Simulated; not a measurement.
# IrCl4Ba2, PBE with spin-orbit coupling: a self-consistent calculation at fixed positions

Program: an electronic-structure code (development build), plane waves with its own PAW datasets. The cell is a known structure type with other elements put in, at an estimated volume. It was generated, and needn't be a real material.

## Input

Lengths are in Å, energies in eV and positions fractional. Keys for the starting density, mixing and convergence are left out.

```yaml
crystal:
  lattice:
    - [7.567264, 0.0, 0.0]
    - [0.0, 7.567264, 0.0]
    - [0.0, 0.0, 4.523667]
  atoms:
    - { symbol: Ir, position: [0.0, 0.0, 0.0], spin: 1, spin_axis: [0.0, 0.0, 1.0] }
    - { symbol: Cl, position: [0.2278, 0.2278, 0.0] }
    - { symbol: Cl, position: [0.7722, 0.2278, 0.0] }
    - { symbol: Cl, position: [0.7722, 0.7722, 0.0] }
    - { symbol: Cl, position: [0.2278, 0.7722, 0.0] }
    - { symbol: Ba, position: [0.0, 0.5, 0.5] }
    - { symbol: Ba, position: [0.5, 0.0, 0.5] }
kpoints:
  mp_grid: { grid: [3, 3, 4], shift: [0.5, 0.5, 0.0] }
magnetization:
  noncollinear: true
  spin_orbit: true
scf:
  occupations: { method: cold, width: 0.0441 }
hamiltonian:
  pseudopotentials: { kind: paw_fr }
  xc: pbe
basis:
  ecutwfc: 420
```

## Result

- Free energy: -28202.6520 eV per cell, -4028.9503 eV per atom (its zero depends on the PAW datasets)
- Energy extrapolated to zero smearing: -28202.6515 eV per cell
- Valence electrons: 65
- k-points at the start of the run: 9
- Spin: spinor wavefunctions, with every site's spin moment under 0.01 μB

Electrons near each atom are the smooth valence density's integral over a sphere (radii in Å: Ir 1.40, Cl 1.28, Ba 1.40). The spheres may overlap, only waves up to 11 Å⁻¹ are summed, and the values aren't ionic charges.

| Atom | Electrons |
|---|---|
| Ir 1 | 15.81 |
| Cl 2 | 6.22 |
| Cl 3 | 6.22 |
| Cl 4 | 6.22 |
| Cl 5 | 6.22 |
| Ba 6 | 7.27 |
| Ba 7 | 7.27 |

Long-wave Fourier components of the smooth valence density, as its integral over the cell times exp(-iG·r), in electrons:

| h k l | d, Å | Re | Im |
|---|---|---|---|
| 0 1 0 | 7.567 | 19.1 | 0.00 |
| 1 0 0 | 7.567 | 19.1 | 0.00 |
| 1 1 0 | 5.351 | 1.64 | 0.00 |
| 1 -1 0 | 5.351 | 1.64 | 0.00 |
| 0 0 1 | 4.524 | 22.6 | 0.00 |
| 0 1 1 | 3.883 | 14.6 | 0.00 |
| 0 1 -1 | 3.883 | 14.6 | 0.00 |
| 1 0 1 | 3.883 | 14.6 | 0.00 |
| 1 0 -1 | 3.883 | 14.6 | 0.00 |
| 0 2 0 | 3.784 | 4.19 | 0.00 |
| 2 0 0 | 3.784 | 4.19 | 0.00 |
| 1 1 1 | 3.455 | 19.9 | 0.00 |
| 1 1 -1 | 3.455 | 19.9 | 0.00 |
| 1 -1 1 | 3.455 | 19.9 | 0.00 |

This state isn't known to be the ground state.
